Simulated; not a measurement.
# Co6RhP4, PBE: a self-consistent calculation at fixed positions

Program: an electronic-structure code (development build), plane waves with its own PAW datasets. The cell is disordered. It was generated, and needn't be a real material.

## Input

Lengths are in Å, energies in eV and positions fractional. Keys for the starting density, mixing and convergence are left out.

```yaml
crystal:
  lattice:
    - [5.410408, -0.039175, 0.575424]
    - [2.158124, 4.71482, 0.771117]
    - [0.919776, -0.471026, 5.35135]
  atoms:
    - { symbol: Co, position: [0.592117, 0.192513, 0.407237] }
    - { symbol: Co, position: [0.497924, 0.779849, 0.505971] }
    - { symbol: Co, position: [0.257633, 0.070182, 0.1932] }
    - { symbol: Co, position: [0.990175, 0.986709, 0.587578] }
    - { symbol: Co, position: [0.224147, 0.769795, 0.924092] }
    - { symbol: Co, position: [0.007326, 0.448698, 0.661095] }
    - { symbol: Rh, position: [0.737252, 0.827958, 0.975577] }
    - { symbol: P, position: [0.882057, 0.208945, 0.020099] }
    - { symbol: P, position: [0.262554, 0.614635, 0.326142] }
    - { symbol: P, position: [0.907691, 0.484408, 0.277428] }
    - { symbol: P, position: [0.528674, 0.312741, 0.856925] }
kpoints:
  mp_grid: { grid: [4, 4, 4], shift: [0.0, 0.5, 0.5] }
magnetization:
  spin_polarized: false
scf:
  occupations: { method: fermi_dirac }
  lower_state_search: "off"
hamiltonian:
  pseudopotentials: { kind: paw }
  xc: pbe
basis:
  ecutwfc: 420
```

## Result

- Free energy: -40181.2635 eV per cell, -3652.8421 eV per atom (its zero depends on the PAW datasets)
- Energy extrapolated to zero smearing: -40181.0130 eV per cell
- Valence electrons: 139
- k-points at the start of the run: 32
- Spin: not polarised

Electrons near each atom are the smooth valence density's integral over a sphere (radii in Å: Co 1.39, Rh 1.40, P 1.39). The spheres may overlap, only waves up to 11 Å⁻¹ are summed, and the values aren't ionic charges.

| Atom | Electrons |
|---|---|
| Co 1 | 16.91 |
| Co 2 | 16.96 |
| Co 3 | 17.33 |
| Co 4 | 17.11 |
| Co 5 | 17.20 |
| Co 6 | 16.95 |
| Rh 7 | 16.60 |
| P 8 | 5.43 |
| P 9 | 5.11 |
| P 10 | 5.27 |
| P 11 | 4.88 |

Long-wave Fourier components of the smooth valence density, as its integral over the cell times exp(-iG·r), in electrons:

| h k l | d, Å | Re | Im |
|---|---|---|---|
| 0 0 1 | 5.243 | -12.4 | 3.69 |
| 1 0 0 | 4.798 | 4.69 | -6.21 |
| 0 1 0 | 4.760 | 24.5 | 13.7 |
| 1 1 0 | 4.363 | 0.41 | -7.84 |
| 1 0 1 | 4.056 | -0.25 | 14.4 |
| 1 1 1 | 3.839 | -7.80 | 9.22 |
| 0 1 1 | 3.570 | -13.7 | 1.62 |
| 0 1 -1 | 3.480 | 16.4 | 27.9 |
| 1 0 -1 | 3.181 | 9.66 | -30.3 |
| 1 1 -1 | 3.015 | 0.23 | -2.49 |
| 1 -1 0 | 2.856 | -12.6 | -0.03 |
| 1 -1 1 | 2.654 | -10.0 | -13.5 |
| 2 1 1 | 2.634 | 4.32 | -12.1 |
| 0 0 2 | 2.621 | 22.5 | -4.01 |

This state isn't known to be the ground state.
